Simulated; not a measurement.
# Os4Se8, PBE: a self-consistent calculation at fixed positions

Program: an electronic-structure code (development build), plane waves with its own PAW datasets. The cell is strained, with displaced atoms. It was generated, and needn't be a real material.

## Input

Lengths are in Å, energies in eV and positions fractional. Keys for the starting density, mixing and convergence are left out.

```yaml
crystal:
  lattice:
    - [5.833679, -0.053668, 0.0133]
    - [-0.053668, 5.818565, 0.048226]
    - [0.0133, 0.048226, 5.668838]
  atoms:
    - { symbol: Os, position: [0.990532, 0.017847, 0.016586] }
    - { symbol: Os, position: [0.491424, 0.018312, 0.533333] }
    - { symbol: Os, position: [0.482136, 0.499338, 0.997564] }
    - { symbol: Os, position: [0.999302, 0.540392, 0.490937] }
    - { symbol: Se, position: [0.367457, 0.356447, 0.414038] }
    - { symbol: Se, position: [0.108495, 0.579006, 0.886809] }
    - { symbol: Se, position: [0.880528, 0.10548, 0.623694] }
    - { symbol: Se, position: [0.615049, 0.886885, 0.110892] }
    - { symbol: Se, position: [0.604273, 0.631464, 0.614903] }
    - { symbol: Se, position: [0.887695, 0.392501, 0.11551] }
    - { symbol: Se, position: [0.103356, 0.907379, 0.385555] }
    - { symbol: Se, position: [0.377297, 0.104716, 0.900026] }
kpoints:
  mp_grid: { grid: [3, 3, 3], shift: [0.5, 0.5, 0.5] }
magnetization:
  spin_polarized: false
scf:
  occupations: { method: fermi_dirac }
  lower_state_search: "off"
hamiltonian:
  pseudopotentials: { kind: paw }
  xc: pbe
basis:
  ecutwfc: 420
```

## Result

- Free energy: -89287.0028 eV per cell, -7440.5836 eV per atom (its zero depends on the PAW datasets)
- Energy extrapolated to zero smearing: -89287.0015 eV per cell
- Valence electrons: 192
- k-points at the start of the run: 14
- Spin: not polarised

Electrons near each atom are the smooth valence density's integral over a sphere (radii in Å: Os 1.40, Se 1.40). The spheres may overlap, only waves up to 11 Å⁻¹ are summed, and the values aren't ionic charges.

| Atom | Electrons |
|---|---|
| Os 1 | 15.45 |
| Os 2 | 15.59 |
| Os 3 | 15.27 |
| Os 4 | 15.35 |
| Se 5 | 15.65 |
| Se 6 | 15.80 |
| Se 7 | 15.61 |
| Se 8 | 15.56 |
| Se 9 | 15.53 |
| Se 10 | 15.80 |
| Se 11 | 15.86 |
| Se 12 | 15.83 |

Long-wave Fourier components of the smooth valence density, as its integral over the cell times exp(-iG·r), in electrons:

| h k l | d, Å | Re | Im |
|---|---|---|---|
| 1 0 0 | 5.833 | 1.92 | -2.38 |
| 0 1 0 | 5.817 | 3.25 | -2.86 |
| 0 0 1 | 5.668 | 0.36 | 2.61 |
| 1 -1 0 | 4.157 | 3.04 | 2.12 |
| 0 1 1 | 4.094 | -2.68 | -3.32 |
| 1 1 0 | 4.081 | -7.83 | 2.53 |
| 1 0 1 | 4.075 | 0.85 | -4.96 |
| 1 0 -1 | 4.055 | 0.02 | 7.27 |
| 0 1 -1 | 4.026 | -2.18 | -1.48 |
| 1 -1 -1 | 3.366 | 1.30 | 9.07 |
| 1 -1 1 | 3.339 | -6.82 | 5.45 |
| 1 1 1 | 3.336 | -0.78 | -6.14 |
| 1 1 -1 | 3.288 | 1.88 | -3.98 |
| 2 0 0 | 2.916 | 46.1 | 4.93 |

This state isn't known to be the ground state.
